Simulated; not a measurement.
# Lu4, ωPBEh: a self-consistent calculation at fixed positions

Program: an electronic-structure code (development build), plane waves with its own PAW datasets. The cell is strained, with displaced atoms. It was generated, and needn't be a real material.

## Input

Lengths are in Å, energies in eV and positions fractional. Keys for the starting density, mixing and convergence are left out.

```yaml
crystal:
  lattice:
    - [5.280118, 3.005759, 0.132214]
    - [-1.805983, 3.085335, 0.009785]
    - [0.097084, 0.073972, 5.433195]
  atoms:
    - { symbol: Lu, position: [0.112663, 0.478231, 0.258055] }
    - { symbol: Lu, position: [0.639304, 0.067733, 0.295579] }
    - { symbol: Lu, position: [0.299315, 0.999166, 0.736397] }
    - { symbol: Lu, position: [0.844789, 0.465352, 0.719973] }
kpoints:
  mp_grid: { grid: [2, 3, 2], shift: [0, 0, 0] }
magnetization:
  spin_polarized: false
scf:
  occupations: { method: fermi_dirac }
hamiltonian:
  pseudopotentials: { kind: paw }
  xc: wpbeh
basis:
  ecutwfc: 420
```

## Result

The hybrid ran on the mesh above. Its free energy and density were then corrected to a 3×5×4 mesh, by adding the change that a PBE run showed between the two meshes.

- Free energy: -58891.3294 eV per cell, -14722.8324 eV per atom (its zero depends on the PAW datasets)
- Valence electrons: 100
- k-points at the start of the run: 8
- Spin: not polarised

Electrons near each atom are the smooth valence density's integral over a sphere (radii in Å: Lu 1.40). The spheres may overlap, only waves up to 11 Å⁻¹ are summed, and the values aren't ionic charges.

| Atom | Electrons |
|---|---|
| Lu 1 | 22.89 |
| Lu 2 | 22.86 |
| Lu 3 | 22.85 |
| Lu 4 | 22.91 |

Long-wave Fourier components of the smooth valence density, as its integral over the cell times exp(-iG·r), in electrons:

| h k l | d, Å | Re | Im |
|---|---|---|---|
| 1 0 0 | 6.071 | 8.47 | -0.15 |
| 0 0 1 | 5.429 | -13.3 | 0.46 |
| 1 0 1 | 4.139 | 5.76 | -3.13 |
| 1 0 -1 | 3.961 | -3.18 | -7.11 |
| 0 1 0 | 3.575 | -1.14 | -14.2 |
| 1 -1 0 | 3.097 | -45.2 | -7.89 |
| 1 1 0 | 3.064 | -30.8 | -6.57 |
| 2 0 0 | 3.035 | -20.8 | -7.96 |
| 0 1 1 | 2.994 | -7.36 | 5.42 |
| 0 1 -1 | 2.978 | 3.70 | 0.20 |
| 0 0 2 | 2.715 | -60.2 | 1.71 |
| 1 -1 1 | 2.710 | 52.0 | 8.92 |
| 2 0 1 | 2.701 | -51.9 | -16.9 |
| 1 1 1 | 2.700 | 56.7 | 6.30 |

This state isn't known to be the ground state.
